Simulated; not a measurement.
# Zn2C2O6, PBE: a self-consistent calculation at fixed positions

Program: an electronic-structure code (development build), plane waves with its own PAW datasets. The cell is strained, with displaced atoms. It was generated, and needn't be a real material.

## Input

Lengths are in Å, energies in eV and positions fractional. Keys for the starting density, mixing and convergence are left out.

```yaml
crystal:
  lattice:
    - [4.736604, -0.01061, -0.022727]
    - [-2.37749, 4.036413, 0.018188]
    - [-2.395829, 1.35749, 5.189832]
  atoms:
    - { symbol: Zn, position: [0.995587, 0.996845, 0.00127] }
    - { symbol: Zn, position: [0.493382, 0.493537, 0.495896] }
    - { symbol: C, position: [0.242631, 0.734003, 0.754769] }
    - { symbol: C, position: [0.762894, 0.24032, 0.256946] }
    - { symbol: O, position: [0.522987, 0.753815, 0.751628] }
    - { symbol: O, position: [0.255904, 0.038733, 0.747952] }
    - { symbol: O, position: [0.975779, 0.473754, 0.740763] }
    - { symbol: O, position: [0.480086, 0.254537, 0.242252] }
    - { symbol: O, position: [0.747029, 0.978449, 0.242471] }
    - { symbol: O, position: [0.03204, 0.530397, 0.256579] }
kpoints:
  mp_grid: { grid: [5, 5, 4], shift: [0.5, 0.0, 0.0] }
magnetization:
  spin_polarized: false
scf:
  occupations: { method: fermi_dirac }
  lower_state_search: "off"
hamiltonian:
  pseudopotentials: { kind: paw }
  xc: pbe
basis:
  ecutwfc: 420
```

## Result

- Free energy: -10543.3239 eV per cell, -1054.3324 eV per atom (its zero depends on the PAW datasets)
- Energy extrapolated to zero smearing: -10543.3239 eV per cell
- Valence electrons: 68
- k-points at the start of the run: 51
- Spin: not polarised

Electrons near each atom are the smooth valence density's integral over a sphere (radii in Å: Zn 1.40, C 1.06, O 0.95). The spheres may overlap, only waves up to 11 Å⁻¹ are summed, and the values aren't ionic charges.

| Atom | Electrons |
|---|---|
| Zn 1 | 11.28 |
| Zn 2 | 11.28 |
| C 3 | 5.84 |
| C 4 | 5.94 |
| O 5 | 5.95 |
| O 6 | 5.85 |
| O 7 | 6.04 |
| O 8 | 5.89 |
| O 9 | 6.05 |
| O 10 | 5.95 |

Long-wave Fourier components of the smooth valence density, as the integral over the cell of the density times exp(-iG·r), in electrons:

| h k l | d, Å | Re | Im |
|---|---|---|---|
| 0 0 1 | 5.176 | -0.07 | -0.33 |
| 1 -1 -1 | 3.966 | 0.46 | 0.18 |
| 1 0 0 | 3.936 | -0.07 | -0.33 |
| 0 1 0 | 3.899 | -0.13 | -0.63 |
| 1 0 -1 | 3.619 | 5.93 | 0.71 |
| 1 -1 0 | 3.605 | 6.62 | 0.70 |
| 0 1 1 | 3.582 | 7.87 | 0.56 |
| 1 -1 -2 | 2.830 | 26.1 | -0.53 |
| 1 0 1 | 2.802 | 24.9 | 0.72 |
| 0 1 -1 | 2.792 | 25.7 | 0.53 |
| 0 0 2 | 2.588 | -12.0 | -0.39 |
| 1 0 -2 | 2.478 | -0.23 | 0.32 |
| 0 1 2 | 2.464 | -0.38 | -0.70 |
| 1 -1 1 | 2.462 | 0.54 | 0.07 |

This state isn't known to be the ground state.
